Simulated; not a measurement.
# Fe2YMn3O7, PBE +U: a self-consistent calculation at fixed positions

Program: an electronic-structure code (development build), plane waves with its own PAW datasets. The cell is a known structure type with other elements put in, at an estimated volume. It was generated, and needn't be a real material.

## Input

Lengths are in Å, energies in eV and positions fractional. Keys for the starting density, mixing and convergence are left out.

```yaml
crystal:
  lattice:
    - [3.44801227, 0.0, 0.0]
    - [0.0, 3.50904918, 0.0]
    - [0.0, 0.0, 10.5191003]
  atoms:
    - { symbol: Fe, position: [0.5, 0.5, 0.1827], spin: 4.0 }
    - { symbol: Fe, position: [0.5, 0.5, 0.8173], spin: 4.0 }
    - { symbol: "Y", position: [0.5, 0.5, 0.5] }
    - { symbol: Mn, position: [0.0, 0.0, 0.0], spin: 4.5 }
    - { symbol: Mn, position: [0.0, 0.0, 0.3547], spin: -4.5 }
    - { symbol: Mn, position: [0.0, 0.0, 0.6453], spin: -4.5 }
    - { symbol: O, position: [0.0, 0.0, 0.159] }
    - { symbol: O, position: [0.0, 0.0, 0.841] }
    - { symbol: O, position: [0.5, 0.0, 0.3771] }
    - { symbol: O, position: [0.5, 0.0, 0.6229] }
    - { symbol: O, position: [0.0, 0.5, 0.3773] }
    - { symbol: O, position: [0.0, 0.5, 0.6227] }
    - { symbol: O, position: [0.0, 0.5, 0.0] }
kpoints:
  mp_grid: { grid: [5, 5, 2], shift: [0.0, 0.5, 0.5] }
magnetization:
  spin_polarized: true
scf:
  occupations: { method: fermi_dirac }
hamiltonian:
  pseudopotentials: { kind: paw }
  xc: pbe
  hubbard:
    projectors: all-electron-ortho-atomic
    sites:
      - { species: Fe, l: d, u_eff: 3.46 }
      - { species: Mn, l: d, u_eff: 4.09 }
basis:
  ecutwfc: 420
```

## Result

- Free energy: -28464.2153 eV per cell, -2189.5550 eV per atom (its zero depends on the PAW datasets)
- Energy extrapolated to zero smearing: -28464.1580 eV per cell
- Valence electrons: 130
- k-points at the start of the run: 9
- Spin: collinear
- Total spin moment of the cell: about 3.7 μB

Electrons near each atom are the smooth valence density's integral over a sphere (radii in Å: Fe 1.40, Y 1.40, Mn 1.40, O 0.95). The spheres may overlap, only waves up to 11 Å⁻¹ are summed, and the values aren't ionic charges. The spin moments are the program's own, from other spheres that don't overlap.

| Atom | Electrons | Spin moment, μB |
|---|---|---|
| Fe 1 | 14.84 | 3.33 |
| Fe 2 | 14.84 | 3.33 |
| Y 3 | 9.84 | 0.01 |
| Mn 4 | 17.15 | 2.70 |
| Mn 5 | 16.92 | -2.76 |
| Mn 6 | 16.92 | -2.76 |
| O 7 | 5.82 | -0.01 |
| O 8 | 5.82 | -0.01 |
| O 9 | 6.04 | -0.05 |
| O 10 | 6.04 | -0.05 |
| O 11 | 6.01 | -0.03 |
| O 12 | 6.01 | -0.03 |
| O 13 | 5.87 | 0.07 |

Long-wave Fourier components of the smooth valence density, as its integral over the cell times exp(-iG·r), in electrons:

| h k l | d, Å | Re | Im |
|---|---|---|---|
| 0 0 1 | 10.519 | -5.33 | 0.00 |
| 0 0 2 | 5.260 | -2.16 | 0.00 |
| 0 1 0 | 3.509 | 7.77 | 0.00 |
| 0 0 3 | 3.506 | 10.4 | 0.00 |
| 1 0 0 | 3.448 | 17.4 | 0.00 |
| 0 1 1 | 3.329 | -5.97 | 0.00 |
| 0 1 -1 | 3.329 | -5.97 | 0.00 |
| 1 0 1 | 3.276 | 3.49 | 0.00 |
| 1 0 -1 | 3.276 | 3.49 | 0.00 |
| 0 1 2 | 2.919 | 6.49 | 0.00 |
| 0 1 -2 | 2.919 | 6.49 | 0.00 |
| 1 0 2 | 2.884 | 15.4 | 0.00 |
| 1 0 -2 | 2.884 | 15.4 | 0.00 |
| 0 0 4 | 2.630 | -22.7 | 0.00 |

This state isn't known to be the ground state.
